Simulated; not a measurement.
# Rh2Pb4, PBE: a self-consistent calculation at fixed positions

Program: an electronic-structure code (development build), plane waves with its own PAW datasets. The cell matches entry 1524519 of the Crystallography Open Database, at 1.023 times its volume per atom.

## Input

Lengths are in Å, energies in eV and positions fractional. Keys for the starting density, mixing and convergence are left out.

```yaml
crystal:
  lattice:
    - [-3.36269, 3.36269, 2.937945]
    - [3.36269, -3.36269, 2.937945]
    - [3.36269, 3.36269, -2.937945]
  atoms:
    - { symbol: Rh, position: [0.25, 0.25, 0.0] }
    - { symbol: Rh, position: [0.75, 0.75, 0.0] }
    - { symbol: Pb, position: [0.666, 0.166, 0.832] }
    - { symbol: Pb, position: [0.166, 0.334, 0.5] }
    - { symbol: Pb, position: [0.334, 0.834, 0.168] }
    - { symbol: Pb, position: [0.834, 0.666, 0.5] }
kpoints:
  mp_grid: { grid: [4, 4, 4], shift: [0.0, 0.0, 0.0] }
magnetization:
  spin_polarized: false
scf:
  occupations: { method: fermi_dirac }
  lower_state_search: "off"
hamiltonian:
  pseudopotentials: { kind: paw }
  xc: pbe
basis:
  ecutwfc: 420
```

## Result

- Free energy: -60431.7981 eV per cell, -10071.9663 eV per atom (its zero depends on the PAW datasets)
- Energy extrapolated to zero smearing: -60431.7546 eV per cell
- Valence electrons: 90
- k-points at the start of the run: 13
- Spin: not polarised

Electrons near each atom are the smooth valence density's integral over a sphere (radii in Å: Rh 1.40, Pb 1.40). The spheres may overlap, only waves up to 11 Å⁻¹ are summed, and the values aren't ionic charges.

| Atom | Electrons |
|---|---|
| Rh 1 | 16.22 |
| Rh 2 | 16.22 |
| Pb 3 | 12.07 |
| Pb 4 | 12.07 |
| Pb 5 | 12.07 |
| Pb 6 | 12.07 |

Long-wave Fourier components of the smooth valence density, as its integral over the cell times exp(-iG·r), in electrons:

| h k l | d, Å | Re | Im |
|---|---|---|---|
| 0 0 1 | 4.756 | 17.3 | 0.00 |
| 1 -1 0 | 4.756 | 17.3 | 0.00 |
| 1 -1 1 | 3.363 | 7.06 | 0.00 |
| 1 -1 -1 | 3.363 | 7.06 | 0.00 |
| 1 1 -1 | 2.938 | 8.15 | 0.00 |
| 0 1 1 | 2.677 | 19.8 | 0.00 |
| 0 1 -2 | 2.677 | -19.8 | 0.00 |
| 1 0 1 | 2.677 | -19.8 | 0.00 |
| 1 0 -2 | 2.677 | 19.8 | 0.00 |
| 1 -2 0 | 2.677 | -19.8 | 0.00 |
| 1 -2 1 | 2.677 | 19.8 | 0.00 |
| 2 -1 0 | 2.677 | 19.8 | 0.00 |
| 2 -1 -1 | 2.677 | -19.8 | 0.00 |
| 0 2 -1 | 2.499 | -24.1 | 0.00 |

This state isn't known to be the ground state.
